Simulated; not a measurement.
# P6Zn6Pr2, a composed functional: a self-consistent calculation at fixed positions

Program: an electronic-structure code (development build), plane waves with its own PAW datasets. The cell is a slab in vacuum. It was generated, and needn't be a real material.

## Input

Lengths are in Å, energies in eV and positions fractional. Keys for the starting density, mixing and convergence are left out.

```yaml
crystal:
  lattice:
    - [3.953975, 0.0, 0.0]
    - [0.04118, 19.496844, 0.0]
    - [0.0, 0.0, 15.034129]
  atoms:
    - { symbol: P, position: [0.75409, 0.594719, 0.190108] }
    - { symbol: P, position: [0.773906, 0.087933, 0.03778] }
    - { symbol: P, position: [0.770454, 0.914419, 0.18688] }
    - { symbol: P, position: [0.757356, 0.414106, 0.042712] }
    - { symbol: Zn, position: [0.741917, 0.131007, 0.190201] }
    - { symbol: Zn, position: [0.744748, 0.634435, 0.038648] }
    - { symbol: Zn, position: [0.726805, 0.365566, 0.199576] }
    - { symbol: Zn, position: [0.723199, 0.862558, 0.029747] }
    - { symbol: Zn, position: [0.795898, 0.760744, 0.181206] }
    - { symbol: Zn, position: [0.734635, 0.246173, 0.031154] }
    - { symbol: P, position: [0.792434, 0.251839, 0.199324] }
    - { symbol: P, position: [0.760002, 0.752166, 0.046502] }
    - { symbol: Pr, position: [0.258545, 0.997633, 0.119083] }
    - { symbol: Pr, position: [0.258151, 0.499919, 0.110479] }
kpoints:
  mp_grid: { grid: [5, 1, 1], shift: [0.0, 0.5, 0.0] }
magnetization:
  spin_polarized: false
scf:
  occupations: { method: fermi_dirac, width: 0.0598 }
  lower_state_search: "off"
hamiltonian:
  pseudopotentials: { kind: paw }
  xc: { exchange: { rpbe: 0.65, rpw86: 0.35 }, correlation: pbe }
basis:
  ecutwfc: 420
```

## Result

- Free energy: -38488.4692 eV per cell, -2749.1764 eV per atom (its zero depends on the PAW datasets)
- Energy extrapolated to zero smearing: -38488.2736 eV per cell
- Valence electrons: 128
- k-points at the start of the run: 3
- Spin: not polarised

Electrons near each atom are the smooth valence density's integral over a sphere (radii in Å: P 1.39, Zn 1.40, Pr 1.40). The spheres may overlap, only waves up to 11 Å⁻¹ are summed, and the values aren't ionic charges.

| Atom | Electrons |
|---|---|
| P 1 | 4.23 |
| P 2 | 4.25 |
| P 3 | 4.36 |
| P 4 | 4.32 |
| Zn 5 | 11.09 |
| Zn 6 | 11.16 |
| Zn 7 | 11.12 |
| Zn 8 | 11.19 |
| Zn 9 | 11.19 |
| Zn 10 | 10.79 |
| P 11 | 4.34 |
| P 12 | 4.79 |
| Pr 13 | 10.41 |
| Pr 14 | 10.39 |

Long-wave Fourier components of the smooth valence density, as its integral over the cell times exp(-iG·r), in electrons:

| h k l | d, Å | Re | Im |
|---|---|---|---|
| 0 1 0 | 19.497 | 1.23 | 0.63 |
| 0 0 1 | 15.034 | 85.2 | -73.8 |
| 0 1 1 | 11.906 | -2.91 | 4.28 |
| 0 1 -1 | 11.906 | 4.45 | 5.80 |
| 0 2 0 | 9.748 | -5.73 | 1.18 |
| 0 2 1 | 8.179 | -1.69 | 0.97 |
| 0 2 -1 | 8.179 | -3.81 | -1.23 |
| 0 0 2 | 7.517 | 10.6 | -73.3 |
| 0 1 2 | 7.014 | 1.13 | 9.34 |
| 0 1 -2 | 7.014 | -2.32 | 10.9 |
| 0 3 0 | 6.499 | -2.35 | -0.46 |
| 0 3 1 | 5.965 | -11.2 | 6.02 |
| 0 3 -1 | 5.965 | 5.64 | 5.96 |
| 0 2 2 | 5.953 | -1.47 | -6.49 |

This state isn't known to be the ground state.
